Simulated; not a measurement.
# Nd3GaN, r2SCAN: a self-consistent calculation at fixed positions

Program: an electronic-structure code (development build), plane waves with its own PAW datasets. The cell matches entry 1523788 of the Crystallography Open Database, at 0.997 times its volume per atom.

## Input

Lengths are in Å, energies in eV and positions fractional. Keys for the starting density, mixing and convergence are left out.

```yaml
crystal:
  lattice:
    - [5.058117, 0.0, 0.0]
    - [0.0, 5.058117, 0.0]
    - [0.0, 0.0, 5.058117]
  atoms:
    - { symbol: Nd, position: [0.0, 0.5, 0.5] }
    - { symbol: Nd, position: [0.5, 0.0, 0.5] }
    - { symbol: Nd, position: [0.5, 0.5, 0.0] }
    - { symbol: Ga, position: [0.5, 0.5, 0.5] }
    - { symbol: "N", position: [0.0, 0.0, 0.0] }
kpoints:
  mp_grid: { grid: [4, 4, 4], shift: [0.5, 0.5, 0.5] }
magnetization:
  spin_polarized: false
scf:
  occupations: { method: gaussian, width: 0.0617 }
  lower_state_search: standard
hamiltonian:
  pseudopotentials: { kind: paw }
  xc: r2scan
basis:
  ecutwfc: 500
```

## Result

- Free energy: -26196.3009 eV per cell, -5239.2602 eV per atom (its zero depends on the PAW datasets)
- Energy extrapolated to zero smearing: -26196.2510 eV per cell
- Valence electrons: 60
- k-points at the start of the run: 32 (the crystal's symmetry wasn't imposed)
- Spin: not polarised

Electrons near each atom are the smooth valence density's integral over a sphere (radii in Å: Nd 1.40, Ga 1.40, N 1.02). The spheres may overlap, only waves up to 11 Å⁻¹ are summed, and the values aren't ionic charges.

| Atom | Electrons |
|---|---|
| Nd 1 | 11.75 |
| Nd 2 | 11.75 |
| Nd 3 | 11.75 |
| Ga 4 | 13.25 |
| N 5 | 4.27 |

Long-wave Fourier components of the smooth valence density, as its integral over the cell times exp(-iG·r), in electrons:

| h k l | d, Å | Re | Im |
|---|---|---|---|
| 0 0 1 | 5.058 | -17.3 | 0.00 |
| 0 1 0 | 5.058 | -17.3 | 0.00 |
| 1 0 0 | 5.058 | -17.3 | 0.00 |
| 0 1 1 | 3.577 | 6.27 | 0.00 |
| 0 1 -1 | 3.577 | 6.26 | 0.00 |
| 1 0 1 | 3.577 | 6.27 | 0.00 |
| 1 0 -1 | 3.577 | 6.26 | 0.00 |
| 1 1 0 | 3.577 | 6.27 | 0.00 |
| 1 -1 0 | 3.577 | 6.26 | 0.00 |
| 1 1 1 | 2.920 | 13.3 | 0.00 |
| 1 1 -1 | 2.920 | 13.4 | 0.00 |
| 1 -1 1 | 2.920 | 13.4 | 0.00 |
| 1 -1 -1 | 2.920 | 13.4 | 0.00 |
| 0 0 2 | 2.529 | 26.2 | 0.00 |

This state isn't known to be the ground state.
